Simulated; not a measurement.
# Os7Au, a composed functional: a self-consistent calculation at fixed positions

Program: an electronic-structure code (development build), plane waves with its own PAW datasets. The cell is a known structure type with other elements put in, at an estimated volume. It was generated, and needn't be a real material.

## Input

Lengths are in Å, energies in eV and positions fractional. Keys for the starting density, mixing and convergence are left out.

```yaml
crystal:
  lattice:
    - [0.0, 3.88232, 3.88232]
    - [3.88232, 0.0, 3.88232]
    - [3.88232, 3.88232, 0.0]
  atoms:
    - { symbol: Os, position: [0.5, 0.5, 0.5] }
    - { symbol: Os, position: [0.5, 0.0, 0.0] }
    - { symbol: Os, position: [0.5, 0.0, 0.5] }
    - { symbol: Os, position: [0.0, 0.5, 0.5] }
    - { symbol: Os, position: [0.0, 0.5, 0.0] }
    - { symbol: Os, position: [0.5, 0.5, 0.0] }
    - { symbol: Os, position: [0.0, 0.0, 0.5] }
    - { symbol: Au, position: [0.0, 0.0, 0.0] }
kpoints:
  mp_grid: { grid: [4, 4, 4], shift: [0.0, 0.0, 0.0] }
magnetization:
  spin_polarized: false
scf:
  occupations: { method: fermi_dirac }
  lower_state_search: "off"
hamiltonian:
  pseudopotentials: { kind: paw }
  xc: { exchange: rpw86, correlation: vwn5 }
basis:
  ecutwfc: 420
```

## Result

- Free energy: -94163.2637 eV per cell, -11770.4080 eV per atom (its zero depends on the PAW datasets)
- Energy extrapolated to zero smearing: -94163.1599 eV per cell
- Valence electrons: 131
- k-points at the start of the run: 8
- Spin: not polarised

Electrons near each atom are the smooth valence density's integral over a sphere (radii in Å: Os 1.40, Au 1.40). The spheres may overlap, only waves up to 11 Å⁻¹ are summed, and the values aren't ionic charges.

| Atom | Electrons |
|---|---|
| Os 1 | 15.09 |
| Os 2 | 15.06 |
| Os 3 | 15.06 |
| Os 4 | 15.06 |
| Os 5 | 15.06 |
| Os 6 | 15.06 |
| Os 7 | 15.06 |
| Au 8 | 18.33 |

Long-wave Fourier components of the smooth valence density, as its integral over the cell times exp(-iG·r), in electrons:

| h k l | d, Å | Re | Im |
|---|---|---|---|
| 0 0 1 | 4.483 | 2.75 | 0.00 |
| 0 1 0 | 4.483 | 2.75 | 0.00 |
| 1 0 0 | 4.483 | 2.75 | 0.00 |
| 1 1 1 | 4.483 | 2.75 | 0.00 |
| 0 1 1 | 3.882 | 2.75 | 0.00 |
| 1 0 1 | 3.882 | 2.75 | 0.00 |
| 1 1 0 | 3.882 | 2.75 | 0.00 |
| 0 1 -1 | 2.745 | 2.48 | 0.00 |
| 1 0 -1 | 2.745 | 2.48 | 0.00 |
| 1 1 2 | 2.745 | 2.48 | 0.00 |
| 1 -1 0 | 2.745 | 2.48 | 0.00 |
| 1 2 1 | 2.745 | 2.48 | 0.00 |
| 2 1 1 | 2.745 | 2.48 | 0.00 |
| 0 1 2 | 2.341 | 2.34 | 0.00 |

This state isn't known to be the ground state.
